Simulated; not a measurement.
# Sr2Be4, r2SCAN: a self-consistent calculation at fixed positions

Program: an electronic-structure code (development build), plane waves with its own PAW datasets. The cell is a known structure type with other elements put in, then strained and with its atoms displaced. It was generated, and needn't be a real material.

## Input

Lengths are in Å, energies in eV and positions fractional. Keys for the starting density, mixing and convergence are left out.

```yaml
crystal:
  lattice:
    - [-2.173093, 3.357702, 3.626526]
    - [4.320726, 0.016328, -0.030673]
    - [2.199005, 3.315278, -3.570853]
  atoms:
    - { symbol: Sr, position: [0.309139, 0.018134, 0.23179] }
    - { symbol: Sr, position: [0.735588, 0.964376, 0.774146] }
    - { symbol: Be, position: [0.832966, 0.318963, 0.214782] }
    - { symbol: Be, position: [0.254606, 0.27496, 0.613437] }
    - { symbol: Be, position: [0.091893, 0.664281, 0.760789] }
    - { symbol: Be, position: [0.690134, 0.667063, 0.410102] }
kpoints:
  mp_grid: { grid: [4, 5, 4], shift: [0.0, 0.0, 0.0] }
magnetization:
  spin_polarized: false
scf:
  occupations: { method: methfessel_paxton, width: 0.0748 }
  lower_state_search: "off"
hamiltonian:
  pseudopotentials: { kind: paw }
  xc: r2scan
basis:
  ecutwfc: 500
```

## Result

- Free energy: -7479.1327 eV per cell, -1246.5221 eV per atom (its zero depends on the PAW datasets)
- Energy extrapolated to zero smearing: -7479.1328 eV per cell
- Valence electrons: 28
- k-points at the start of the run: 42
- Spin: not polarised

Electrons near each atom are the smooth valence density's integral over a sphere (radii in Å: Sr 1.40, Be 1.31). The spheres may overlap, only waves up to 11 Å⁻¹ are summed, and the values aren't ionic charges.

| Atom | Electrons |
|---|---|
| Sr 1 | 8.24 |
| Sr 2 | 8.28 |
| Be 3 | 1.70 |
| Be 4 | 1.74 |
| Be 5 | 1.73 |
| Be 6 | 1.76 |

Long-wave Fourier components of the smooth valence density, as its integral over the cell times exp(-iG·r), in electrons:

| h k l | d, Å | Re | Im |
|---|---|---|---|
| 1 0 0 | 4.924 | -1.99 | 0.82 |
| 0 0 1 | 4.843 | 0.10 | 0.19 |
| 1 -1 -1 | 3.724 | 9.13 | -2.19 |
| 0 1 0 | 3.676 | 9.90 | 0.49 |
| 0 1 1 | 3.639 | -0.59 | -0.08 |
| 1 -1 0 | 3.614 | -0.63 | -0.20 |
| 1 0 -1 | 3.583 | 8.61 | -1.68 |
| 1 0 1 | 3.336 | -7.90 | 2.19 |
| 2 -1 -1 | 2.571 | -3.01 | 0.96 |
| 1 -1 -2 | 2.557 | 2.97 | -0.31 |
| 1 1 0 | 2.549 | -3.10 | 0.12 |
| 0 1 -1 | 2.518 | 2.43 | 0.10 |
| 1 1 1 | 2.490 | -7.15 | 0.56 |
| 2 -1 0 | 2.487 | -7.00 | 1.95 |

This state isn't known to be the ground state.
